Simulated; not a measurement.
# CoO3Ba, B3LYP5: a self-consistent calculation at fixed positions

Program: an electronic-structure code (development build), plane waves with its own PAW datasets. The cell is a known structure type with other elements put in, at an estimated volume. It was generated, and needn't be a real material.

## Input

Lengths are in Å, energies in eV and positions fractional. Keys for the starting density, mixing and convergence are left out.

```yaml
crystal:
  lattice:
    - [4.058047, 0.0, 0.0]
    - [0.0, 4.058047, 0.0]
    - [0.0, 0.0, 4.058047]
  atoms:
    - { symbol: Co, position: [0.5, 0.5, 0.5], spin: 3.0 }
    - { symbol: O, position: [0.5, 0.5, 0.0] }
    - { symbol: O, position: [0.0, 0.5, 0.5] }
    - { symbol: O, position: [0.5, 0.0, 0.5] }
    - { symbol: Ba, position: [0.0, 0.0, 0.0] }
kpoints:
  mp_grid: { grid: [3, 3, 3], shift: [0, 0, 0] }
magnetization:
  spin_polarized: true
scf:
  occupations: { method: fermi_dirac }
hamiltonian:
  pseudopotentials: { kind: paw }
  xc: b3lyp5
basis:
  ecutwfc: 420
```

## Result

The hybrid ran on the mesh above. Its free energy and density were then corrected to a 5×5×5 mesh, by adding the change that a BLYP run showed between the two meshes.

- Free energy: -12794.4037 eV per cell, -2558.8807 eV per atom (its zero depends on the PAW datasets)
- Valence electrons: 45
- Spin: collinear
- Total spin moment of the cell: about 2.7 μB

Electrons near each atom are the smooth valence density's integral over a sphere (radii in Å: Co 1.39, O 0.95, Ba 1.40). The spheres may overlap, only waves up to 11 Å⁻¹ are summed, and the values aren't ionic charges. The spin moments are the program's own, from other spheres that don't overlap.

| Atom | Electrons | Spin moment, μB |
|---|---|---|
| Co 1 | 16.62 | 2.62 |
| O 2 | 5.61 | 0.05 |
| O 3 | 5.61 | 0.06 |
| O 4 | 5.61 | 0.05 |
| Ba 5 | 7.41 | 0.01 |

Long-wave Fourier components of the smooth valence density, as the integral over the cell of the density times exp(-iG·r), in electrons:

| h k l | d, Å | Re | Im |
|---|---|---|---|
| 0 0 1 | 4.058 | -13.7 | 0.00 |
| 0 1 0 | 4.058 | -13.7 | 0.00 |
| 1 0 0 | 4.058 | -13.7 | 0.00 |
| 0 1 1 | 2.869 | 10.8 | 0.00 |
| 0 1 -1 | 2.869 | 10.7 | 0.00 |
| 1 0 1 | 2.869 | 10.8 | 0.00 |
| 1 0 -1 | 2.869 | 10.7 | 0.00 |
| 1 1 0 | 2.869 | 10.7 | 0.00 |
| 1 -1 0 | 2.869 | 10.8 | 0.00 |
| 1 1 1 | 2.343 | 2.19 | 0.00 |
| 1 1 -1 | 2.343 | 2.23 | 0.00 |
| 1 -1 1 | 2.343 | 2.18 | 0.00 |
| 1 -1 -1 | 2.343 | 2.19 | 0.00 |
| 0 0 2 | 2.029 | 19.8 | 0.00 |

This state isn't known to be the ground state. The atoms' spin moments are those before the correction to the finer mesh. A hybrid can settle in a wrong state on a partly filled d or f shell, so these values are doubtful.
